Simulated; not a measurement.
# TbPd2Si2PbDyAu, PBE +U: a self-consistent calculation at fixed positions

Program: an electronic-structure code (development build), plane waves with its own PAW datasets. The cell is a stack of two films. It was generated, and needn't be a real material.

## Input

Lengths are in Å, energies in eV and positions fractional. Keys for the starting density, mixing and convergence are left out.

```yaml
crystal:
  lattice:
    - [4.360679, -0.005594, 0.003608]
    - [2.186346, -4.715951, 0.029973]
    - [0.007016, -0.051023, 8.505306]
  atoms:
    - { symbol: Tb, position: [0.991671, 0.161666, 0.224127] }
    - { symbol: Pd, position: [0.719158, 0.767464, 0.124105] }
    - { symbol: Pd, position: [0.28118, 0.564179, 0.348545] }
    - { symbol: Si, position: [0.728748, 0.836017, 0.408596] }
    - { symbol: Si, position: [0.348914, 0.483265, 0.042593] }
    - { symbol: Pb, position: [0.985578, 0.208823, 0.640556] }
    - { symbol: Dy, position: [0.663048, 0.834736, 0.825829] }
    - { symbol: Au, position: [0.337141, 0.491793, 0.726487] }
kpoints:
  mp_grid: { grid: [5, 4, 2], shift: [0.0, 0.5, 0.5] }
magnetization:
  spin_polarized: false
scf:
  occupations: { method: fermi_dirac }
hamiltonian:
  pseudopotentials: { kind: paw }
  xc: pbe
  hubbard:
    projectors: all-electron-ortho-atomic
    sites:
      - { species: Dy, l: f, u_eff: 2.46 }
      - { species: Tb, l: f, u_eff: 4.13 }
basis:
  ecutwfc: 420
```

## Result

- Free energy: -60812.7751 eV per cell, -7601.5969 eV per atom (its zero depends on the PAW datasets)
- Energy extrapolated to zero smearing: -60812.6366 eV per cell
- Valence electrons: 116
- k-points at the start of the run: 20
- Spin: not polarised

Electrons near each atom are the smooth valence density's integral over a sphere (radii in Å: Tb 1.40, Pd 1.40, Si 1.40, Pb 1.40, Dy 1.40, Au 1.40). The spheres may overlap, only waves up to 11 Å⁻¹ are summed, and the values aren't ionic charges.

| Atom | Electrons |
|---|---|
| Tb 1 | 16.82 |
| Pd 2 | 17.50 |
| Pd 3 | 17.35 |
| Si 4 | 3.31 |
| Si 5 | 3.18 |
| Pb 6 | 12.15 |
| Dy 7 | 18.04 |
| Au 8 | 18.02 |

Eigenvalues of the Hubbard occupation matrices (for one spin):

- Tb 1 4f: 0.01 0.02 0.17 1.00 1.00 1.00 1.00
- Dy 7 4f: 0.01 0.01 0.87 0.98 0.99 0.99 1.00

Long-wave Fourier components of the smooth valence density, as its integral over the cell times exp(-iG·r), in electrons:

| h k l | d, Å | Re | Im |
|---|---|---|---|
| 0 0 1 | 8.505 | 3.30 | -1.88 |
| 0 1 0 | 4.713 | -9.91 | 12.7 |
| 0 0 2 | 4.252 | -40.4 | -6.04 |
| 0 1 1 | 4.143 | 10.9 | 11.8 |
| 0 1 -1 | 4.101 | 11.3 | 18.7 |
| 1 1 0 | 3.962 | -3.86 | 4.85 |
| 1 0 0 | 3.954 | 1.31 | 2.52 |
| 1 1 1 | 3.600 | -26.7 | -12.1 |
| 1 0 -1 | 3.590 | -6.63 | 36.3 |
| 1 1 -1 | 3.582 | -13.0 | 2.92 |
| 1 0 1 | 3.580 | -7.17 | 5.64 |
| 0 1 2 | 3.176 | -9.46 | -1.60 |
| 0 1 -2 | 3.139 | 17.8 | 9.73 |
| 1 1 2 | 2.908 | -23.1 | -1.45 |

This state isn't known to be the ground state.
